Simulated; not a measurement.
# Ti4Cd4, PBE: a self-consistent calculation at fixed positions

Program: an electronic-structure code (development build), plane waves with its own PAW datasets. The cell is a known structure type with other elements put in, at an estimated volume. It was generated, and needn't be a real material.

## Input

Lengths are in Å, energies in eV and positions fractional. Keys for the starting density, mixing and convergence are left out.

```yaml
crystal:
  lattice:
    - [3.705377, 0.0, 0.0]
    - [-1.852689, 3.208954, 0.0]
    - [0.0, 0.0, 12.393449]
  atoms:
    - { symbol: Ti, position: [0.33333, 0.66667, 0.125] }
    - { symbol: Ti, position: [0.66666, 0.33333, 0.625] }
    - { symbol: Ti, position: [0.33333, 0.66667, 0.375] }
    - { symbol: Ti, position: [0.66667, 0.33334, 0.875] }
    - { symbol: Cd, position: [0.0, 0.0, 0.0] }
    - { symbol: Cd, position: [0.0, 0.0, 0.5] }
    - { symbol: Cd, position: [0.66667, 0.33333, 0.25] }
    - { symbol: Cd, position: [0.33334, 0.66667, 0.75] }
kpoints:
  mp_grid: { grid: [6, 6, 2], shift: [0.0, 0.0, 0.0] }
magnetization:
  spin_polarized: false
scf:
  occupations: { method: gaussian, width: 0.0462 }
  lower_state_search: "off"
hamiltonian:
  pseudopotentials: { kind: paw }
  xc: pbe
basis:
  ecutwfc: 420
```

## Result

- Free energy: -43009.6482 eV per cell, -5376.2060 eV per atom (its zero depends on the PAW datasets)
- Energy extrapolated to zero smearing: -43009.6373 eV per cell
- Valence electrons: 128
- k-points at the start of the run: 14
- Spin: not polarised

Electrons near each atom are the smooth valence density's integral over a sphere (radii in Å: Ti 1.40, Cd 1.40). The spheres may overlap, only waves up to 11 Å⁻¹ are summed, and the values aren't ionic charges.

| Atom | Electrons |
|---|---|
| Ti 1 | 10.93 |
| Ti 2 | 10.93 |
| Ti 3 | 10.93 |
| Ti 4 | 10.93 |
| Cd 5 | 19.18 |
| Cd 6 | 19.18 |
| Cd 7 | 19.16 |
| Cd 8 | 19.16 |

Long-wave Fourier components of the smooth valence density, as its integral over the cell times exp(-iG·r), in electrons:

| h k l | d, Å | Re | Im |
|---|---|---|---|
| 1 0 0 | 3.209 | -1.26 | 0.00 |
| 1 -1 0 | 3.209 | -1.26 | 0.00 |
| 0 1 0 | 3.209 | -1.26 | 0.00 |
| 1 0 1 | 3.107 | 5.51 | 0.00 |
| 1 0 -1 | 3.107 | -5.51 | 0.00 |
| 1 -1 1 | 3.107 | -5.51 | 0.00 |
| 1 -1 -1 | 3.107 | 5.51 | 0.00 |
| 0 1 1 | 3.107 | -5.51 | 0.00 |
| 0 1 -1 | 3.107 | 5.51 | 0.00 |
| 0 0 4 | 3.098 | 25.2 | 0.00 |
| 0 1 2 | 2.849 | 38.8 | 0.00 |
| 0 1 -2 | 2.849 | 38.8 | 0.00 |
| 1 0 2 | 2.849 | 38.8 | 0.00 |
| 1 0 -2 | 2.849 | 38.8 | 0.00 |

This state isn't known to be the ground state.
